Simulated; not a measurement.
# Br6Cs2NaTb, PBE: a self-consistent calculation at fixed positions

Program: an electronic-structure code (development build), plane waves with its own PAW datasets. The cell is a known structure type with other elements put in, then strained and with its atoms displaced. It was generated, and needn't be a real material.

## Input

Lengths are in Å, energies in eV and positions fractional. Keys for the starting density, mixing and convergence are left out.

```yaml
crystal:
  lattice:
    - [0.01113, 5.741468, 5.656027]
    - [5.601141, 0.060176, 5.606981]
    - [5.650491, 5.741773, 0.010825]
  atoms:
    - { symbol: Br, position: [0.776516, 0.220449, 0.253334] }
    - { symbol: Br, position: [0.313301, 0.702812, 0.286332] }
    - { symbol: Br, position: [0.225255, 0.792467, 0.745898] }
    - { symbol: Br, position: [0.782938, 0.235011, 0.770227] }
    - { symbol: Br, position: [0.197842, 0.25234, 0.747362] }
    - { symbol: Br, position: [0.747405, 0.708822, 0.225584] }
    - { symbol: Cs, position: [0.236555, 0.210947, 0.264073] }
    - { symbol: Cs, position: [0.764631, 0.720959, 0.809847] }
    - { symbol: Na, position: [0.500617, 0.447814, 0.478918] }
    - { symbol: Tb, position: [0.976598, 0.016996, 0.033565] }
kpoints:
  mp_grid: { grid: [3, 3, 3], shift: [0.0, 0.5, 0.5] }
magnetization:
  spin_polarized: false
scf:
  occupations: { method: fermi_dirac }
  lower_state_search: "off"
hamiltonian:
  pseudopotentials: { kind: paw }
  xc: pbe
basis:
  ecutwfc: 420
```

## Result

- Free energy: -39480.5121 eV per cell, -3948.0512 eV per atom (its zero depends on the PAW datasets)
- Energy extrapolated to zero smearing: -39480.0634 eV per cell
- Valence electrons: 88
- k-points at the start of the run: 14
- Spin: not polarised

Electrons near each atom are the smooth valence density's integral over a sphere (radii in Å: Br 1.40, Cs 1.40, Na 1.40, Tb 1.40). The spheres may overlap, only waves up to 11 Å⁻¹ are summed, and the values aren't ionic charges.

| Atom | Electrons |
|---|---|
| Br 1 | 6.30 |
| Br 2 | 6.17 |
| Br 3 | 6.07 |
| Br 4 | 6.14 |
| Br 5 | 6.17 |
| Br 6 | 6.10 |
| Cs 7 | 6.68 |
| Cs 8 | 6.69 |
| Na 9 | 8.62 |
| Tb 10 | 17.00 |

Long-wave Fourier components of the smooth valence density, as its integral over the cell times exp(-iG·r), in electrons:

| h k l | d, Å | Re | Im |
|---|---|---|---|
| 1 1 1 | 6.557 | 4.86 | -6.29 |
| 0 0 1 | 6.542 | 9.99 | -4.77 |
| 1 0 0 | 6.541 | 12.1 | 3.00 |
| 0 1 0 | 6.466 | 8.94 | -4.58 |
| 1 0 1 | 5.711 | 23.7 | 10.9 |
| 1 1 0 | 5.626 | 22.7 | -4.42 |
| 0 1 1 | 5.620 | 20.8 | 1.65 |
| 2 1 1 | 4.029 | 23.3 | 2.53 |
| 1 1 2 | 4.027 | 18.6 | 4.93 |
| 1 0 -1 | 3.990 | 20.9 | 4.22 |
| 0 1 -1 | 3.987 | 21.0 | 2.89 |
| 1 -1 0 | 3.984 | 22.2 | 3.37 |
| 1 2 1 | 3.962 | 19.9 | -1.10 |
| 2 1 2 | 3.452 | 10.4 | -8.50 |

This state isn't known to be the ground state.
